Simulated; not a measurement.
# Ho2Co6B4, PBE: a self-consistent calculation at fixed positions

Program: an electronic-structure code (development build), plane waves with its own PAW datasets. The cell is a slab in vacuum. It was generated, and needn't be a real material.

## Input

Lengths are in Å, energies in eV and positions fractional. Keys for the starting density, mixing and convergence are left out.

```yaml
crystal:
  lattice:
    - [4.966017, 0.0, 0.0]
    - [2.440267, 4.396841, 0.0]
    - [0.0, 0.0, 15.271325]
  atoms:
    - { symbol: Ho, position: [0.015292, 0.996599, 0.149083] }
    - { symbol: Ho, position: [0.010934, 0.994146, 0.348861] }
    - { symbol: Co, position: [0.480312, 0.011376, 0.051951] }
    - { symbol: Co, position: [0.490112, 0.025986, 0.248367] }
    - { symbol: Co, position: [0.983921, 0.516544, 0.05312] }
    - { symbol: Co, position: [0.002933, 0.487953, 0.250304] }
    - { symbol: Co, position: [0.527586, 0.496241, 0.048983] }
    - { symbol: Co, position: [0.523542, 0.494752, 0.248261] }
    - { symbol: B, position: [0.667215, 0.676779, 0.148593] }
    - { symbol: B, position: [0.673794, 0.692561, 0.350163] }
    - { symbol: B, position: [0.33319, 0.335715, 0.150359] }
    - { symbol: B, position: [0.362375, 0.339349, 0.348007] }
kpoints:
  mp_grid: { grid: [4, 4, 1], shift: [0.0, 0.5, 0.0] }
magnetization:
  spin_polarized: false
scf:
  occupations: { method: fermi_dirac }
  lower_state_search: "off"
hamiltonian:
  pseudopotentials: { kind: paw }
  xc: pbe
basis:
  ecutwfc: 420
```

## Result

- Free energy: -54011.6552 eV per cell, -4500.9713 eV per atom (its zero depends on the PAW datasets)
- Energy extrapolated to zero smearing: -54010.8049 eV per cell
- Valence electrons: 156
- k-points at the start of the run: 8
- Spin: not polarised

Electrons near each atom are the smooth valence density's integral over a sphere (radii in Å: Ho 1.40, Co 1.39, B 1.15). The spheres may overlap, only waves up to 11 Å⁻¹ are summed, and the values aren't ionic charges.

| Atom | Electrons |
|---|---|
| Ho 1 | 19.07 |
| Ho 2 | 18.95 |
| Co 3 | 16.79 |
| Co 4 | 17.34 |
| Co 5 | 16.85 |
| Co 6 | 17.27 |
| Co 7 | 16.76 |
| Co 8 | 17.34 |
| B 9 | 3.04 |
| B 10 | 2.49 |
| B 11 | 2.98 |
| B 12 | 2.55 |

Long-wave Fourier components of the smooth valence density, as its integral over the cell times exp(-iG·r), in electrons:

| h k l | d, Å | Re | Im |
|---|---|---|---|
| 0 0 1 | 15.271 | 48.3 | -109 |
| 0 0 2 | 7.636 | -25.2 | -29.9 |
| 0 0 3 | 5.090 | 25.0 | -5.45 |
| 0 1 0 | 4.397 | 0.05 | -2.60 |
| 1 0 0 | 4.342 | -0.08 | 0.71 |
| 1 1 0 | 4.306 | -0.44 | -5.15 |
| 0 1 1 | 4.225 | -16.3 | -4.53 |
| 0 1 -1 | 4.225 | -10.5 | 4.30 |
| 1 0 1 | 4.177 | -13.7 | -2.82 |
| 1 0 -1 | 4.177 | -13.0 | 6.09 |
| 1 1 1 | 4.144 | -16.2 | -6.99 |
| 1 1 -1 | 4.144 | -10.5 | 0.26 |
| 0 0 4 | 3.818 | 22.1 | -40.1 |
| 0 1 2 | 3.810 | -6.14 | 11.8 |

This state isn't known to be the ground state.
